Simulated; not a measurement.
# S2Ce2F2, PBE: a self-consistent calculation at fixed positions

Program: an electronic-structure code (development build), plane waves with its own PAW datasets. The cell is a known structure type with other elements put in, then strained and with its atoms displaced. It was generated, and needn't be a real material.

## Input

Lengths are in Å, energies in eV and positions fractional. Keys for the starting density, mixing and convergence are left out.

```yaml
crystal:
  lattice:
    - [4.112518, 0.027318, 0.101048]
    - [-2.032601, 3.642731, -0.02611]
    - [-1.839655, 1.263366, 8.222586]
  atoms:
    - { symbol: S, position: [0.381642, 0.615732, 0.160378] }
    - { symbol: S, position: [0.546727, 0.354461, 0.824452] }
    - { symbol: Ce, position: [0.487923, 0.527325, 0.509121] }
    - { symbol: F, position: [0.146274, 0.874148, 0.466427] }
    - { symbol: F, position: [0.873727, 0.151424, 0.488058] }
    - { symbol: Ce, position: [0.042271, 0.038056, 0.995731] }
kpoints:
  mp_grid: { grid: [5, 5, 2], shift: [0.0, 0.5, 0.5] }
magnetization:
  spin_polarized: false
scf:
  occupations: { method: fermi_dirac }
  lower_state_search: "off"
hamiltonian:
  pseudopotentials: { kind: paw }
  xc: pbe
basis:
  ecutwfc: 420
```

## Result

- Free energy: -16581.9455 eV per cell, -2763.6576 eV per atom (its zero depends on the PAW datasets)
- Energy extrapolated to zero smearing: -16581.6613 eV per cell
- Valence electrons: 50
- k-points at the start of the run: 25
- Spin: not polarised

Electrons near each atom are the smooth valence density's integral over a sphere (radii in Å: S 1.32, Ce 1.40, F 0.96). The spheres may overlap, only waves up to 11 Å⁻¹ are summed, and the values aren't ionic charges.

| Atom | Electrons |
|---|---|
| S 1 | 5.45 |
| S 2 | 5.58 |
| Ce 3 | 9.37 |
| F 4 | 6.74 |
| F 5 | 6.77 |
| Ce 6 | 9.47 |

Long-wave Fourier components of the smooth valence density, as the integral over the cell of the density times exp(-iG·r), in electrons:

| h k l | d, Å | Re | Im |
|---|---|---|---|
| 0 0 1 | 8.257 | -7.99 | -0.85 |
| 0 0 2 | 4.128 | 21.5 | 2.66 |
| 0 1 0 | 3.610 | 2.77 | -1.50 |
| 1 0 0 | 3.589 | 1.63 | -3.92 |
| 0 1 1 | 3.519 | 6.42 | -2.71 |
| 1 -1 -1 | 3.508 | -2.13 | -2.83 |
| 1 -1 0 | 3.458 | 10.9 | 1.40 |
| 1 0 -1 | 3.413 | 3.94 | 0.57 |
| 1 0 1 | 3.183 | -2.87 | -3.20 |
| 0 1 -1 | 3.130 | -3.56 | -0.41 |
| 1 -1 -2 | 3.040 | 0.80 | 1.98 |
| 0 1 2 | 2.960 | 10.9 | 2.70 |
| 1 -1 1 | 2.944 | 6.00 | 0.30 |
| 1 0 -2 | 2.846 | 9.50 | -3.60 |

This state isn't known to be the ground state. Spin polarisation was switched off, and a magnetic state may lie much lower.
